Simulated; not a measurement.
# Rb4Fe2Na2O8, PBE: a self-consistent calculation at fixed positions

Program: an electronic-structure code (development build), plane waves with its own PAW datasets. The cell is a known structure type with other elements put in, then strained and with its atoms displaced. It was generated, and needn't be a real material.

## Input

Lengths are in Å, energies in eV and positions fractional. Keys for the starting density, mixing and convergence are left out.

```yaml
crystal:
  lattice:
    - [5.965292, 0.019396, 0.018216]
    - [0.01964, 6.116244, -0.082408]
    - [-0.286472, -0.110451, 8.17159]
  atoms:
    - { symbol: Rb, position: [0.301852, 0.246605, 0.503855] }
    - { symbol: Rb, position: [0.676417, 0.765025, 0.485974] }
    - { symbol: Rb, position: [0.854554, 0.245294, 0.816166] }
    - { symbol: Rb, position: [0.153352, 0.759355, 0.174617] }
    - { symbol: Fe, position: [0.782447, 0.249991, 0.25804] }
    - { symbol: Fe, position: [0.21889, 0.731719, 0.741519] }
    - { symbol: Na, position: [0.368465, 0.248061, 0.023199] }
    - { symbol: Na, position: [0.65356, 0.744103, 0.976167] }
    - { symbol: O, position: [0.791599, 0.242154, 0.468188] }
    - { symbol: O, position: [0.193175, 0.7593, 0.524015] }
    - { symbol: O, position: [0.049631, 0.243115, 0.176858] }
    - { symbol: O, position: [0.951772, 0.755325, 0.816318] }
    - { symbol: O, position: [0.645684, 0.02865, 0.188538] }
    - { symbol: O, position: [0.350692, 0.518141, 0.811975] }
    - { symbol: O, position: [0.345518, 0.002146, 0.818076] }
    - { symbol: O, position: [0.616092, 0.453468, 0.179605] }
kpoints:
  mp_grid: { grid: [3, 3, 3], shift: [0.0, 0.0, 0.5] }
magnetization:
  spin_polarized: false
scf:
  occupations: { method: fermi_dirac }
  lower_state_search: "off"
hamiltonian:
  pseudopotentials: { kind: paw }
  xc: pbe
basis:
  ecutwfc: 420
```

## Result

- Free energy: -29545.2536 eV per cell, -1846.5784 eV per atom (its zero depends on the PAW datasets)
- Energy extrapolated to zero smearing: -29545.0423 eV per cell
- Valence electrons: 134
- k-points at the start of the run: 14
- Spin: not polarised

Electrons near each atom are the smooth valence density's integral over a sphere (radii in Å: Rb 1.40, Fe 1.40, Na 1.40, O 0.95). The spheres may overlap, only waves up to 11 Å⁻¹ are summed, and the values aren't ionic charges.

| Atom | Electrons |
|---|---|
| Rb 1 | 7.47 |
| Rb 2 | 7.47 |
| Rb 3 | 7.46 |
| Rb 4 | 7.45 |
| Fe 5 | 18.11 |
| Fe 6 | 17.63 |
| Na 7 | 8.45 |
| Na 8 | 8.32 |
| O 9 | 5.60 |
| O 10 | 5.55 |
| O 11 | 5.60 |
| O 12 | 5.61 |
| O 13 | 5.66 |
| O 14 | 5.69 |
| O 15 | 5.52 |
| O 16 | 5.63 |

Long-wave Fourier components of the smooth valence density, as its integral over the cell times exp(-iG·r), in electrons:

| h k l | d, Å | Re | Im |
|---|---|---|---|
| 0 0 1 | 8.170 | 8.97 | -0.39 |
| 0 1 0 | 6.114 | 0.96 | -2.27 |
| 1 0 0 | 5.962 | -1.41 | -0.85 |
| 0 1 -1 | 4.960 | 31.1 | 1.28 |
| 1 0 -1 | 4.891 | -36.8 | -1.49 |
| 0 1 1 | 4.833 | -32.9 | -2.89 |
| 1 0 1 | 4.745 | 24.4 | 1.76 |
| 1 1 0 | 4.281 | 22.6 | 3.57 |
| 1 -1 0 | 4.257 | -20.4 | 0.26 |
| 0 0 2 | 4.085 | -18.3 | 0.43 |
| 1 1 -1 | 3.858 | -1.40 | 2.60 |
| 1 -1 -1 | 3.781 | 4.85 | -2.89 |
| 1 -1 1 | 3.769 | 14.7 | -1.66 |
| 1 1 1 | 3.728 | -14.7 | -1.45 |

This state isn't known to be the ground state.
